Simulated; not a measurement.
# YCu2, PBE: a self-consistent calculation at fixed positions

Program: an electronic-structure code (development build), plane waves with its own PAW datasets. The cell is a known structure type with other elements put in, at an estimated volume. It was generated, and needn't be a real material.

## Input

Lengths are in Å, energies in eV and positions fractional. Keys for the starting density, mixing and convergence are left out.

```yaml
crystal:
  lattice:
    - [2.08511642, 3.61152615, 0.0]
    - [-2.08511642, 3.61152615, 0.0]
    - [0.0, 0.0, 3.66538919]
  atoms:
    - { symbol: "Y", position: [0.0, 0.0, 0.0] }
    - { symbol: Cu, position: [0.3333, 0.3334, 0.5], spin: 1, spin_axis: [0.55394, 0.65104, 0.51894] }
    - { symbol: Cu, position: [0.6666, 0.6667, 0.5], spin: 1, spin_axis: [-0.51638, -0.56698, -0.64179] }
kpoints:
  mp_grid: { grid: [5, 5, 5], shift: [0.0, 0.0, 0.0] }
magnetization:
  noncollinear: true
  spin_orbit: false
scf:
  occupations: { method: gaussian, width: 0.119 }
hamiltonian:
  pseudopotentials: { kind: paw }
  xc: pbe
basis:
  ecutwfc: 420
```

## Result

- Free energy: -17099.7937 eV per cell, -5699.9312 eV per atom (its zero depends on the PAW datasets)
- Energy extrapolated to zero smearing: -17099.7806 eV per cell
- Valence electrons: 49
- k-points at the start of the run: 27
- Spin: spinor wavefunctions, with every site's spin moment under 0.01 μB

Electrons near each atom are the smooth valence density's integral over a sphere (radii in Å: Y 1.40, Cu 1.40). The spheres may overlap, only waves up to 11 Å⁻¹ are summed, and the values aren't ionic charges.

| Atom | Electrons |
|---|---|
| Y 1 | 8.86 |
| Cu 2 | 18.74 |
| Cu 3 | 18.74 |

Long-wave Fourier components of the smooth valence density, as the integral over the cell of the density times exp(-iG·r), in electrons:

| h k l | d, Å | Re | Im |
|---|---|---|---|
| 0 0 1 | 3.665 | -25.2 | 0.00 |
| 0 1 0 | 3.611 | -9.37 | 0.00 |
| 1 0 0 | 3.611 | -9.37 | 0.00 |
| 1 1 0 | 3.611 | -9.36 | 0.00 |
| 0 1 1 | 2.573 | 17.7 | 0.00 |
| 0 1 -1 | 2.573 | 17.7 | 0.00 |
| 1 0 1 | 2.573 | 17.7 | 0.00 |
| 1 0 -1 | 2.573 | 17.7 | 0.00 |
| 1 1 1 | 2.573 | 17.7 | 0.00 |
| 1 1 -1 | 2.573 | 17.7 | 0.00 |
| 1 -1 0 | 2.085 | 26.4 | 0.01 |
| 1 2 0 | 2.085 | 26.4 | -0.01 |
| 2 1 0 | 2.085 | 26.4 | 0.01 |
| 0 0 2 | 1.833 | 23.4 | 0.00 |

This state isn't known to be the ground state.
